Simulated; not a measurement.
# In2P6, r2SCAN: a self-consistent calculation at fixed positions

Program: an electronic-structure code (development build), plane waves with its own PAW datasets. The cell is a crystal's, with a point defect. It was generated, and needn't be a real material.

## Input

Lengths are in Å, energies in eV and positions fractional. Keys for the starting density, mixing and convergence are left out.

```yaml
crystal:
  lattice:
    - [3.600348, 1.91902, 3.140382]
    - [-3.694317, 2.189369, 3.070169]
    - [0.187144, -4.140228, 3.126054]
  atoms:
    - { symbol: In, position: [0.261347, 0.260857, 0.273553] }
    - { symbol: P, position: [0.729357, 0.733245, 0.73888] }
    - { symbol: P, position: [0.797511, 0.231251, 0.779611] }
    - { symbol: P, position: [0.802884, 0.805674, 0.247868] }
    - { symbol: P, position: [0.239593, 0.798403, 0.79759] }
    - { symbol: P, position: [0.220097, 0.774168, 0.199553] }
    - { symbol: In, position: [0.740962, 0.20606, 0.201113] }
    - { symbol: P, position: [0.196576, 0.219709, 0.761037] }
kpoints:
  mp_grid: { grid: [4, 4, 4], shift: [0.0, 0.5, 0.0] }
magnetization:
  spin_polarized: false
scf:
  occupations: { method: cold, width: 0.0181 }
  lower_state_search: "off"
hamiltonian:
  pseudopotentials: { kind: paw }
  xc: r2scan
total_charge: -2
basis:
  ecutwfc: 500
```

## Result

- Free energy: -15752.0993 eV per cell, -1969.0124 eV per atom (its zero depends on the PAW datasets)
- Energy extrapolated to zero smearing: -15752.0994 eV per cell
- Valence electrons: 58
- k-points at the start of the run: 32
- Spin: not polarised

Electrons near each atom are the smooth valence density's integral over a sphere (radii in Å: In 1.40, P 1.39). The spheres may overlap, only waves up to 11 Å⁻¹ are summed, and the values aren't ionic charges.

| Atom | Electrons |
|---|---|
| In 1 | 11.97 |
| P 2 | 4.48 |
| P 3 | 5.19 |
| P 4 | 5.13 |
| P 5 | 4.97 |
| P 6 | 5.15 |
| In 7 | 12.44 |
| P 8 | 5.16 |

Long-wave Fourier components of the smooth valence density, as its integral over the cell times exp(-iG·r), in electrons:

| h k l | d, Å | Re | Im |
|---|---|---|---|
| 0 1 0 | 5.278 | 5.70 | -14.1 |
| 0 0 1 | 5.168 | 4.47 | -13.5 |
| 1 0 0 | 5.124 | 2.44 | -0.02 |
| 1 0 1 | 3.825 | 0.06 | 3.94 |
| 1 1 0 | 3.715 | 0.52 | 2.96 |
| 0 1 -1 | 3.707 | 13.2 | 1.16 |
| 0 1 1 | 3.678 | -10.6 | -2.25 |
| 1 -1 0 | 3.639 | 0.72 | 1.63 |
| 1 0 -1 | 3.477 | 0.68 | 1.34 |
| 1 1 1 | 3.112 | 11.7 | 0.82 |
| 1 -1 1 | 3.083 | -4.22 | -0.03 |
| 1 1 -1 | 2.929 | -1.85 | -0.01 |
| 1 -1 -1 | 2.878 | -4.97 | 0.61 |
| 0 2 0 | 2.639 | -19.4 | -1.73 |

This state isn't known to be the ground state.
